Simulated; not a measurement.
# In4O8Cd2, PBE: a self-consistent calculation at fixed positions

Program: an electronic-structure code (development build), plane waves with its own PAW datasets. The cell matches entry 8104161 of the Crystallography Open Database, at 1.016 times its volume per atom.

## Input

Lengths are in Å, energies in eV and positions fractional. Keys for the starting density, mixing and convergence are left out.

```yaml
crystal:
  lattice:
    - [0.0, 4.606651, 4.606651]
    - [4.606651, 0.0, 4.606651]
    - [4.606651, 4.606651, 0.0]
  atoms:
    - { symbol: In, position: [0.625, 0.625, 0.625] }
    - { symbol: In, position: [0.125, 0.625, 0.625] }
    - { symbol: In, position: [0.625, 0.625, 0.125] }
    - { symbol: In, position: [0.625, 0.125, 0.625] }
    - { symbol: O, position: [0.865, 0.865, 0.865] }
    - { symbol: O, position: [0.845, 0.385, 0.385] }
    - { symbol: O, position: [0.865, 0.865, 0.405] }
    - { symbol: O, position: [0.385, 0.845, 0.385] }
    - { symbol: O, position: [0.405, 0.865, 0.865] }
    - { symbol: O, position: [0.385, 0.385, 0.385] }
    - { symbol: O, position: [0.865, 0.405, 0.865] }
    - { symbol: O, position: [0.385, 0.385, 0.845] }
    - { symbol: Cd, position: [0.0, 0.0, 0.0] }
    - { symbol: Cd, position: [0.25, 0.25, 0.25] }
kpoints:
  mp_grid: { grid: [4, 4, 4], shift: [0.0, 0.0, 0.0] }
magnetization:
  spin_polarized: false
scf:
  occupations: { method: fermi_dirac }
  lower_state_search: "off"
hamiltonian:
  pseudopotentials: { kind: paw }
  xc: pbe
basis:
  ecutwfc: 420
```

## Result

- Free energy: -43439.8704 eV per cell, -3102.8479 eV per atom (its zero depends on the PAW datasets)
- Energy extrapolated to zero smearing: -43439.8693 eV per cell
- Valence electrons: 140
- k-points at the start of the run: 8
- Spin: not polarised

Electrons near each atom are the smooth valence density's integral over a sphere (radii in Å: In 1.40, O 0.95, Cd 1.40). The spheres may overlap, only waves up to 11 Å⁻¹ are summed, and the values aren't ionic charges.

| Atom | Electrons |
|---|---|
| In 1 | 11.58 |
| In 2 | 11.58 |
| In 3 | 11.58 |
| In 4 | 11.58 |
| O 5 | 5.66 |
| O 6 | 5.66 |
| O 7 | 5.66 |
| O 8 | 5.66 |
| O 9 | 5.66 |
| O 10 | 5.66 |
| O 11 | 5.66 |
| O 12 | 5.66 |
| Cd 13 | 18.85 |
| Cd 14 | 18.85 |

Long-wave Fourier components of the smooth valence density, as its integral over the cell times exp(-iG·r), in electrons:

| h k l | d, Å | Re | Im |
|---|---|---|---|
| 0 0 1 | 5.319 | -0.56 | 0.56 |
| 0 1 0 | 5.319 | -0.56 | 0.56 |
| 1 0 0 | 5.319 | -0.56 | 0.56 |
| 1 1 1 | 5.319 | -0.56 | -0.56 |
| 0 1 -1 | 3.257 | 28.9 | 0.00 |
| 1 0 -1 | 3.257 | 28.9 | 0.00 |
| 1 1 2 | 3.257 | 28.9 | 0.00 |
| 1 2 1 | 3.257 | 28.9 | 0.00 |
| 1 -1 0 | 3.257 | 28.9 | 0.00 |
| 2 1 1 | 3.257 | 28.9 | 0.00 |
| 0 1 2 | 2.778 | 21.9 | 21.9 |
| 0 2 1 | 2.778 | 21.9 | 21.9 |
| 1 0 2 | 2.778 | 21.9 | 21.9 |
| 1 1 -1 | 2.778 | 21.9 | -21.9 |

This state isn't known to be the ground state.
